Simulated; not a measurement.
# Zn2La2, a composed functional: a self-consistent calculation at fixed positions

Program: an electronic-structure code (development build), plane waves with its own PAW datasets. The system is an isolated atom, molecule or cluster in a periodic box.

## Input

Lengths are in Å, energies in eV and positions fractional. Keys for the starting density, mixing and convergence are left out.

```yaml
crystal:
  lattice:
    - [12.424835, 0.0, 0.0]
    - [0.0, 14.079074, 0.0]
    - [0.0, 0.0, 14.710945]
  atoms:
    - { symbol: Zn, position: [0.498771195, 0.540366023, 0.499181703] }
    - { symbol: La, position: [0.599135483, 0.353764442, 0.563051122] }
    - { symbol: Zn, position: [0.400864517, 0.433593449, 0.661430604] }
    - { symbol: La, position: [0.598431467, 0.646235558, 0.338569396] }
kpoints:
  mp_grid: { grid: [1, 1, 1], shift: [0.0, 0.0, 0.0] }
magnetization:
  spin_polarized: false
scf:
  occupations: { method: gaussian, width: 0.1977 }
  lower_state_search: "off"
hamiltonian:
  pseudopotentials: { kind: paw }
  xc: { exchange: r2scan, correlation: pbesol }
basis:
  ecutwfc: 500
```

## Result

- Free energy: -19200.7865 eV per cell, -4800.1966 eV per atom (its zero depends on the PAW datasets)
- Energy extrapolated to zero smearing: -19200.7225 eV per cell
- Valence electrons: 46
- k-points at the start of the run: 1
- Spin: not polarised

Electrons near each atom are the smooth valence density's integral over a sphere (radii in Å: Zn 1.40, La 1.40). The spheres may overlap, only waves up to 11 Å⁻¹ are summed, and the values aren't ionic charges.

| Atom | Electrons |
|---|---|
| Zn 1 | 11.00 |
| La 2 | 8.16 |
| Zn 3 | 10.88 |
| La 4 | 8.13 |

Long-wave Fourier components of the smooth valence density, as its integral over the cell times exp(-iG·r), in electrons:

| h k l | d, Å | Re | Im |
|---|---|---|---|
| 0 0 1 | 14.711 | -33.2 | 5.24 |
| 0 1 0 | 14.079 | -34.9 | -1.78 |
| 1 0 0 | 12.425 | -37.8 | 4.72 |
| 0 1 1 | 10.171 | 39.1 | -3.63 |
| 0 1 -1 | 10.171 | 12.3 | 8.69 |
| 1 0 1 | 9.492 | 36.3 | -8.76 |
| 1 0 -1 | 9.492 | 19.6 | 0.07 |
| 1 1 0 | 9.316 | 26.6 | 0.37 |
| 1 -1 0 | 9.316 | 32.1 | -1.40 |
| 1 1 1 | 7.870 | -39.4 | 7.91 |
| 1 1 -1 | 7.870 | -5.55 | -7.75 |
| 1 -1 1 | 7.870 | -18.2 | 4.98 |
| 1 -1 -1 | 7.870 | -25.6 | 0.49 |
| 0 0 2 | 7.356 | 8.83 | -8.24 |

This state isn't known to be the ground state.
